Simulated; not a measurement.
# Co2Fe4O8, r2SCAN: a self-consistent calculation at fixed positions

Program: an electronic-structure code (development build), plane waves with its own PAW datasets. The cell is a known structure type with other elements put in, at an estimated volume. It was generated, and needn't be a real material.

## Input

Lengths are in Å, energies in eV and positions fractional. Keys for the starting density, mixing and convergence are left out.

```yaml
crystal:
  lattice:
    - [0.0, 4.16452797, 4.16452797]
    - [4.16452797, 0.0, 4.16452797]
    - [4.16452797, 4.16452797, 0.0]
  atoms:
    - { symbol: Co, position: [0.125, 0.125, 0.125] }
    - { symbol: Co, position: [0.875, 0.875, 0.875] }
    - { symbol: Fe, position: [0.5, 0.5, 0.5] }
    - { symbol: Fe, position: [0.0, 0.5, 0.5] }
    - { symbol: Fe, position: [0.5, 0.5, 0.0] }
    - { symbol: Fe, position: [0.5, 0.0, 0.5] }
    - { symbol: O, position: [0.2605, 0.2605, 0.2605] }
    - { symbol: O, position: [0.2815, 0.7395, 0.7395] }
    - { symbol: O, position: [0.2605, 0.2605, 0.7185] }
    - { symbol: O, position: [0.7395, 0.2815, 0.7395] }
    - { symbol: O, position: [0.7185, 0.2605, 0.2605] }
    - { symbol: O, position: [0.7395, 0.7395, 0.7395] }
    - { symbol: O, position: [0.2605, 0.7185, 0.2605] }
    - { symbol: O, position: [0.7395, 0.7395, 0.2815] }
kpoints:
  mp_grid: { grid: [4, 4, 4], shift: [0.0, 0.0, 0.0] }
magnetization:
  spin_polarized: false
scf:
  occupations: { method: fermi_dirac, width: 0.0431 }
  lower_state_search: "off"
hamiltonian:
  pseudopotentials: { kind: paw }
  xc: r2scan
basis:
  ecutwfc: 500
```

## Result

- Free energy: -32747.7866 eV per cell, -2339.1276 eV per atom (its zero depends on the PAW datasets)
- Energy extrapolated to zero smearing: -32747.7470 eV per cell
- Valence electrons: 146
- k-points at the start of the run: 8
- Spin: not polarised

Electrons near each atom are the smooth valence density's integral over a sphere (radii in Å: Co 1.39, Fe 1.40, O 0.95). The spheres may overlap, only waves up to 11 Å⁻¹ are summed, and the values aren't ionic charges.

| Atom | Electrons |
|---|---|
| Co 1 | 16.75 |
| Co 2 | 16.75 |
| Fe 3 | 16.21 |
| Fe 4 | 16.21 |
| Fe 5 | 16.21 |
| Fe 6 | 16.21 |
| O 7 | 5.68 |
| O 8 | 5.68 |
| O 9 | 5.68 |
| O 10 | 5.68 |
| O 11 | 5.68 |
| O 12 | 5.68 |
| O 13 | 5.68 |
| O 14 | 5.68 |

Long-wave Fourier components of the smooth valence density, as its integral over the cell times exp(-iG·r), in electrons:

| h k l | d, Å | Re | Im |
|---|---|---|---|
| 0 0 1 | 4.809 | -10.8 | 0.00 |
| 0 1 0 | 4.809 | -10.8 | 0.00 |
| 1 0 0 | 4.809 | -10.8 | 0.00 |
| 1 1 1 | 4.809 | 10.8 | 0.00 |
| 0 1 -1 | 2.945 | 25.3 | 0.00 |
| 1 0 -1 | 2.945 | 25.3 | 0.00 |
| 1 1 2 | 2.945 | -25.3 | 0.00 |
| 1 2 1 | 2.945 | -25.3 | 0.00 |
| 1 -1 0 | 2.945 | 25.3 | 0.00 |
| 2 1 1 | 2.945 | -25.3 | 0.00 |
| 0 1 2 | 2.511 | -35.3 | 0.00 |
| 0 2 1 | 2.511 | -35.3 | 0.00 |
| 1 0 2 | 2.511 | -35.3 | 0.00 |
| 1 1 -1 | 2.511 | 35.3 | 0.00 |

This state isn't known to be the ground state.
